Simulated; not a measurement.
# KMgGe2O6, HSE06: a self-consistent calculation at fixed positions

Program: an electronic-structure code (development build), plane waves with its own PAW datasets. The cell is a known structure type with other elements put in, at an estimated volume. It was generated, and needn't be a real material.

## Input

Lengths are in Å, energies in eV and positions fractional. Keys for the starting density, mixing and convergence are left out.

```yaml
crystal:
  lattice:
    - [2.637036, 4.567472, 0.0]
    - [-2.637036, 4.567472, 0.0]
    - [0.0, -3.044981, 5.915123]
  atoms:
    - { symbol: K, position: [0.0, 0.0, 0.0] }
    - { symbol: Mg, position: [0.5, 0.5, 0.5] }
    - { symbol: Ge, position: [0.24328, 0.24328, 0.72984] }
    - { symbol: Ge, position: [0.75672, 0.75672, 0.27016] }
    - { symbol: O, position: [0.489, 0.9622, 0.7329] }
    - { symbol: O, position: [0.2817, 0.489, 0.7329] }
    - { symbol: O, position: [0.9622, 0.2817, 0.7329] }
    - { symbol: O, position: [0.511, 0.0378, 0.2671] }
    - { symbol: O, position: [0.7183, 0.511, 0.2671] }
    - { symbol: O, position: [0.0378, 0.7183, 0.2671] }
kpoints:
  mp_grid: { grid: [2, 2, 2], shift: [0, 0, 0] }
magnetization:
  spin_polarized: false
scf:
  occupations: { method: fermi_dirac }
hamiltonian:
  pseudopotentials: { kind: paw }
  xc: hse06
total_charge: -2
basis:
  ecutwfc: 420
```

## Result

The hybrid ran on the mesh above. Its free energy and density were then corrected to a 4×4×3 mesh, by adding the change that a PBE run showed between the two meshes.

- Free energy: -15426.1734 eV per cell, -1542.6173 eV per atom (its zero depends on the PAW datasets)
- Valence electrons: 85
- k-points at the start of the run: 4
- Spin: not polarised

Electrons near each atom are the smooth valence density's integral over a sphere (radii in Å: K 1.40, Mg 1.40, Ge 1.40, O 0.95). The spheres may overlap, only waves up to 11 Å⁻¹ are summed, and the values aren't ionic charges.

| Atom | Electrons |
|---|---|
| K 1 | 7.95 |
| Mg 2 | 8.92 |
| Ge 3 | 19.66 |
| Ge 4 | 19.66 |
| O 5 | 6.26 |
| O 6 | 6.26 |
| O 7 | 6.26 |
| O 8 | 6.26 |
| O 9 | 6.26 |
| O 10 | 6.26 |

Long-wave Fourier components of the smooth valence density, as its integral over the cell times exp(-iG·r), in electrons:

| h k l | d, Å | Re | Im |
|---|---|---|---|
| 0 0 1 | 5.915 | -8.08 | 0.00 |
| 0 1 0 | 4.423 | -2.99 | 0.00 |
| 1 1 -1 | 4.423 | -2.99 | 0.00 |
| 1 0 0 | 4.423 | -2.99 | 0.00 |
| 1 1 0 | 4.061 | -15.8 | 0.00 |
| 0 1 -1 | 4.061 | -15.8 | 0.00 |
| 1 0 -1 | 4.061 | -15.8 | 0.00 |
| 0 1 1 | 3.182 | 39.8 | 0.00 |
| 1 0 1 | 3.182 | 39.8 | 0.00 |
| 1 1 -2 | 3.182 | 39.8 | 0.00 |
| 0 0 2 | 2.958 | -33.4 | 0.00 |
| 0 1 -2 | 2.803 | 5.23 | 0.00 |
| 1 1 1 | 2.803 | 5.23 | 0.00 |
| 1 0 -2 | 2.803 | 5.23 | 0.00 |

This state isn't known to be the ground state.
